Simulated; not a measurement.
# CrIr, r2SCAN: a self-consistent calculation at fixed positions

Program: an electronic-structure code (development build), plane waves with its own PAW datasets. The cell is a known structure type with other elements put in, then strained and with its atoms displaced. It was generated, and needn't be a real material.

## Input

Lengths are in Å, energies in eV and positions fractional. Keys for the starting density, mixing and convergence are left out.

```yaml
crystal:
  lattice:
    - [2.902475, 0.006538, -0.050193]
    - [0.006538, 2.926117, -0.023731]
    - [-0.050193, -0.023731, 2.928925]
  atoms:
    - { symbol: Cr, position: [0.991956, 0.99466, 0.009097] }
    - { symbol: Ir, position: [0.506614, 0.510977, 0.491321] }
kpoints:
  mp_grid: { grid: [6, 6, 6], shift: [0.5, 0.0, 0.0] }
magnetization:
  spin_polarized: false
scf:
  occupations: { method: fermi_dirac }
  lower_state_search: "off"
hamiltonian:
  pseudopotentials: { kind: paw }
  xc: r2scan
basis:
  ecutwfc: 500
```

## Result

- Free energy: -15330.5900 eV per cell, -7665.2950 eV per atom (its zero depends on the PAW datasets)
- Energy extrapolated to zero smearing: -15330.5277 eV per cell
- Valence electrons: 31
- k-points at the start of the run: 108
- Spin: not polarised

Electrons near each atom are the smooth valence density's integral over a sphere (radii in Å: Cr 1.40, Ir 1.40). The spheres may overlap, only waves up to 11 Å⁻¹ are summed, and the values aren't ionic charges.

| Atom | Electrons |
|---|---|
| Cr 1 | 14.14 |
| Ir 2 | 16.41 |

Long-wave Fourier components of the smooth valence density, as its integral over the cell times exp(-iG·r), in electrons:

| h k l | d, Å | Re | Im |
|---|---|---|---|
| 0 0 1 | 2.927 | -0.46 | -1.08 |
| 0 1 0 | 2.926 | -0.44 | 1.00 |
| 1 0 0 | 2.901 | -0.44 | 0.88 |
| 1 0 -1 | 2.097 | 13.0 | 0.15 |
| 0 1 -1 | 2.086 | 12.9 | -0.13 |
| 1 1 0 | 2.064 | 12.7 | -0.09 |
| 1 -1 0 | 2.056 | 12.7 | 0.28 |
| 0 1 1 | 2.053 | 12.7 | -0.24 |
| 1 0 1 | 2.026 | 12.4 | 0.03 |
| 1 1 -1 | 1.716 | 1.35 | 1.44 |
| 1 -1 -1 | 1.693 | 1.37 | 0.50 |
| 1 -1 1 | 1.672 | 1.42 | -0.53 |
| 1 1 1 | 1.659 | 1.44 | 0.35 |
| 0 0 2 | 1.464 | 6.83 | -0.19 |

This state isn't known to be the ground state.
